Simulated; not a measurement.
# Na4Ag2Sb2, r2SCAN: a self-consistent calculation at fixed positions

Program: an electronic-structure code (development build), plane waves with its own PAW datasets. The cell is strained, with displaced atoms. It was generated, and needn't be a real material.

## Input

Lengths are in Å, energies in eV and positions fractional. Keys for the starting density, mixing and convergence are left out.

```yaml
crystal:
  lattice:
    - [4.595863, 3.87946, 0.071203]
    - [4.72417, -4.030318, 0.272255]
    - [-0.213386, 0.146865, -5.795786]
  atoms:
    - { symbol: Na, position: [0.662676, 0.987346, 0.717449] }
    - { symbol: Na, position: [0.324815, 0.044752, 0.267867] }
    - { symbol: Na, position: [0.954055, 0.705264, 0.264538] }
    - { symbol: Na, position: [0.983213, 0.334176, 0.818411] }
    - { symbol: Ag, position: [0.54833, 0.48307, 0.023447] }
    - { symbol: Ag, position: [0.51214, 0.492144, 0.473963] }
    - { symbol: Sb, position: [0.229354, 0.72783, 0.704209] }
    - { symbol: Sb, position: [0.787496, 0.210553, 0.237995] }
kpoints:
  mp_grid: { grid: [3, 3, 3], shift: [0.0, 0.0, 0.5] }
magnetization:
  spin_polarized: false
scf:
  occupations: { method: fermi_dirac, width: 0.0185 }
  lower_state_search: "off"
hamiltonian:
  pseudopotentials: { kind: paw }
  xc: r2scan
basis:
  ecutwfc: 500
```

## Result

- Free energy: -34162.7966 eV per cell, -4270.3496 eV per atom (its zero depends on the PAW datasets)
- Energy extrapolated to zero smearing: -34162.7966 eV per cell
- Valence electrons: 104
- k-points at the start of the run: 14
- Spin: not polarised

Electrons near each atom are the smooth valence density's integral over a sphere (radii in Å: Na 1.40, Ag 1.40, Sb 1.40). The spheres may overlap, only waves up to 11 Å⁻¹ are summed, and the values aren't ionic charges.

| Atom | Electrons |
|---|---|
| Na 1 | 8.21 |
| Na 2 | 8.22 |
| Na 3 | 8.24 |
| Na 4 | 8.27 |
| Ag 5 | 18.19 |
| Ag 6 | 18.34 |
| Sb 7 | 13.26 |
| Sb 8 | 13.37 |

Long-wave Fourier components of the smooth valence density, as the integral over the cell of the density times exp(-iG·r), in electrons:

| h k l | d, Å | Re | Im |
|---|---|---|---|
| 0 1 0 | 6.110 | -23.1 | -3.19 |
| 1 0 0 | 5.934 | -20.5 | 8.92 |
| 0 0 1 | 5.779 | -2.56 | -6.50 |
| 1 1 0 | 4.649 | 37.7 | -0.19 |
| 0 1 -1 | 4.390 | 9.11 | -7.43 |
| 1 0 -1 | 4.160 | -7.09 | 4.42 |
| 1 0 1 | 4.121 | 14.9 | 9.48 |
| 0 1 1 | 4.030 | -14.2 | -8.66 |
| 1 -1 0 | 3.950 | -1.26 | -4.68 |
| 1 1 -1 | 3.757 | 0.20 | -3.79 |
| 1 1 1 | 3.501 | -3.50 | -10.0 |
| 1 -1 1 | 3.338 | -21.1 | -11.2 |
| 1 -1 -1 | 3.189 | 21.2 | 9.22 |
| 0 2 0 | 3.055 | 12.0 | -3.01 |

This state isn't known to be the ground state.
